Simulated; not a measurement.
# Pb3Au, PBE: a self-consistent calculation at fixed positions

Program: an electronic-structure code (development build), plane waves with its own PAW datasets. The cell is a known structure type with other elements put in, at an estimated volume. It was generated, and needn't be a real material.

## Input

Lengths are in Å, energies in eV and positions fractional. Keys for the starting density, mixing and convergence are left out.

```yaml
crystal:
  lattice:
    - [4.746542, 0.0, 0.0]
    - [0.0, 4.746542, 0.0]
    - [0.0, 0.0, 4.746542]
  atoms:
    - { symbol: Pb, position: [0.0, 0.5, 0.5] }
    - { symbol: Pb, position: [0.5, 0.0, 0.5] }
    - { symbol: Pb, position: [0.5, 0.5, 0.0] }
    - { symbol: Au, position: [0.0, 0.0, 0.0] }
kpoints:
  mp_grid: { grid: [4, 4, 4], shift: [0.5, 0.5, 0.5] }
magnetization:
  spin_polarized: false
scf:
  occupations: { method: gaussian, width: 0.0143 }
  lower_state_search: "off"
hamiltonian:
  pseudopotentials: { kind: paw }
  xc: pbe
basis:
  ecutwfc: 420
```

## Result

- Free energy: -48868.3352 eV per cell, -12217.0838 eV per atom (its zero depends on the PAW datasets)
- Energy extrapolated to zero smearing: -48868.3339 eV per cell
- Valence electrons: 61
- k-points at the start of the run: 4
- Spin: not polarised

Electrons near each atom are the smooth valence density's integral over a sphere (radii in Å: Pb 1.40, Au 1.40). The spheres may overlap, only waves up to 11 Å⁻¹ are summed, and the values aren't ionic charges.

| Atom | Electrons |
|---|---|
| Pb 1 | 11.97 |
| Pb 2 | 11.97 |
| Pb 3 | 11.97 |
| Au 4 | 17.69 |

Long-wave Fourier components of the smooth valence density, as its integral over the cell times exp(-iG·r), in electrons:

| h k l | d, Å | Re | Im |
|---|---|---|---|
| 0 0 1 | 4.747 | 5.02 | 0.00 |
| 0 1 0 | 4.747 | 5.02 | 0.00 |
| 1 0 0 | 4.747 | 5.02 | 0.00 |
| 0 1 1 | 3.356 | 4.52 | 0.00 |
| 0 1 -1 | 3.356 | 4.52 | 0.00 |
| 1 0 1 | 3.356 | 4.52 | 0.00 |
| 1 0 -1 | 3.356 | 4.52 | 0.00 |
| 1 1 0 | 3.356 | 4.52 | 0.00 |
| 1 -1 0 | 3.356 | 4.52 | 0.00 |
| 1 1 1 | 2.740 | 30.9 | 0.00 |
| 1 1 -1 | 2.740 | 30.9 | 0.00 |
| 1 -1 1 | 2.740 | 30.9 | 0.00 |
| 1 -1 -1 | 2.740 | 30.9 | 0.00 |
| 0 0 2 | 2.373 | 25.9 | 0.00 |

This state isn't known to be the ground state.
